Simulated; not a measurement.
# Pd2Ba2, r2SCAN: a self-consistent calculation at fixed positions

Program: an electronic-structure code (development build), plane waves with its own PAW datasets. The cell is a known structure type with other elements put in, at an estimated volume. It was generated, and needn't be a real material.

## Input

Lengths are in Å, energies in eV and positions fractional. Keys for the starting density, mixing and convergence are left out.

```yaml
crystal:
  lattice:
    - [4.951929, 0.0, 0.0]
    - [2.475964, -5.821547, 0.0]
    - [0.0, 0.0, -4.336435]
  atoms:
    - { symbol: Pd, position: [0.425, 0.15, 0.75] }
    - { symbol: Pd, position: [0.575, 0.85, 0.25] }
    - { symbol: Ba, position: [0.132, 0.736, 0.75] }
    - { symbol: Ba, position: [0.868, 0.264, 0.25] }
kpoints:
  mp_grid: { grid: [4, 3, 4], shift: [0.0, 0.0, 0.5] }
magnetization:
  spin_polarized: false
scf:
  occupations: { method: cold, width: 0.0145 }
  lower_state_search: "off"
hamiltonian:
  pseudopotentials: { kind: paw }
  xc: r2scan
basis:
  ecutwfc: 500
```

## Result

- Free energy: -25902.4141 eV per cell, -6475.6035 eV per atom (its zero depends on the PAW datasets)
- Energy extrapolated to zero smearing: -25902.4141 eV per cell
- Valence electrons: 56
- k-points at the start of the run: 14
- Spin: not polarised

Electrons near each atom are the smooth valence density's integral over a sphere (radii in Å: Pd 1.40, Ba 1.40). The spheres may overlap, only waves up to 11 Å⁻¹ are summed, and the values aren't ionic charges.

| Atom | Electrons |
|---|---|
| Pd 1 | 17.25 |
| Pd 2 | 17.25 |
| Ba 3 | 7.37 |
| Ba 4 | 7.37 |

Long-wave Fourier components of the smooth valence density, as its integral over the cell times exp(-iG·r), in electrons:

| h k l | d, Å | Re | Im |
|---|---|---|---|
| 0 1 0 | 5.822 | 17.6 | 0.00 |
| 1 0 0 | 4.557 | -18.6 | 0.00 |
| 1 1 0 | 4.557 | -18.6 | 0.00 |
| 0 1 1 | 3.478 | 12.4 | 0.00 |
| 0 1 -1 | 3.478 | -12.4 | 0.00 |
| 1 0 1 | 3.141 | 16.5 | 0.00 |
| 1 0 -1 | 3.141 | -16.5 | 0.00 |
| 1 1 1 | 3.141 | -16.5 | 0.00 |
| 1 1 -1 | 3.141 | 16.5 | 0.00 |
| 1 -1 0 | 3.055 | -9.14 | 0.00 |
| 1 2 0 | 3.055 | -9.14 | 0.00 |
| 0 2 0 | 2.911 | -13.6 | 0.00 |
| 1 2 1 | 2.497 | -22.2 | 0.00 |
| 1 2 -1 | 2.497 | 22.2 | 0.00 |

This state isn't known to be the ground state.
